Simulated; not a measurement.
# Ir4Ga4, PBE: a self-consistent calculation at fixed positions

Program: an electronic-structure code (development build), plane waves with its own PAW datasets. The cell is disordered. It was generated, and needn't be a real material.

## Input

Lengths are in Å, energies in eV and positions fractional. Keys for the starting density, mixing and convergence are left out.

```yaml
crystal:
  lattice:
    - [4.710744, -0.602332, 0.438904]
    - [-0.204987, 5.113874, 0.315081]
    - [0.271346, 0.616545, 5.010298]
  atoms:
    - { symbol: Ir, position: [0.35943, 0.542859, 0.872234] }
    - { symbol: Ir, position: [0.980288, 0.137769, 0.845148] }
    - { symbol: Ir, position: [0.288454, 0.893679, 0.222629] }
    - { symbol: Ir, position: [0.852258, 0.624885, 0.021586] }
    - { symbol: Ga, position: [0.443402, 0.465528, 0.399688] }
    - { symbol: Ga, position: [0.74782, 0.821494, 0.517361] }
    - { symbol: Ga, position: [0.009153, 0.248941, 0.301457] }
    - { symbol: Ga, position: [0.490516, 0.102517, 0.739118] }
kpoints:
  mp_grid: { grid: [4, 4, 4], shift: [0.0, 0.0, 0.0] }
magnetization:
  spin_polarized: false
scf:
  occupations: { method: fermi_dirac }
  lower_state_search: "off"
hamiltonian:
  pseudopotentials: { kind: paw }
  xc: pbe
basis:
  ecutwfc: 420
```

## Result

- Free energy: -62870.6894 eV per cell, -7858.8362 eV per atom (its zero depends on the PAW datasets)
- Energy extrapolated to zero smearing: -62870.6089 eV per cell
- Valence electrons: 120
- k-points at the start of the run: 36
- Spin: not polarised

Electrons near each atom are the smooth valence density's integral over a sphere (radii in Å: Ir 1.40, Ga 1.40). The spheres may overlap, only waves up to 11 Å⁻¹ are summed, and the values aren't ionic charges.

| Atom | Electrons |
|---|---|
| Ir 1 | 16.34 |
| Ir 2 | 16.24 |
| Ir 3 | 16.05 |
| Ir 4 | 16.21 |
| Ga 5 | 12.75 |
| Ga 6 | 12.55 |
| Ga 7 | 12.73 |
| Ga 8 | 12.67 |

Long-wave Fourier components of the smooth valence density, as its integral over the cell times exp(-iG·r), in electrons:

| h k l | d, Å | Re | Im |
|---|---|---|---|
| 0 1 0 | 4.954 | -0.38 | 1.29 |
| 0 0 1 | 4.907 | 9.03 | 1.08 |
| 1 0 0 | 4.646 | -0.72 | -5.19 |
| 0 1 1 | 3.910 | 0.59 | 7.41 |
| 1 -1 0 | 3.759 | 15.6 | 11.2 |
| 1 0 1 | 3.685 | 5.34 | -12.8 |
| 0 1 -1 | 3.175 | -12.9 | -2.04 |
| 1 0 -1 | 3.129 | 18.7 | 2.87 |
| 1 1 0 | 3.110 | 1.40 | -7.16 |
| 1 -1 -1 | 3.020 | -2.95 | -10.6 |
| 1 1 1 | 2.965 | -15.2 | -11.2 |
| 1 -1 1 | 2.949 | -14.9 | -4.33 |
| 0 2 0 | 2.477 | 3.96 | -10.4 |
| 0 0 2 | 2.453 | -7.18 | 19.9 |

This state isn't known to be the ground state.
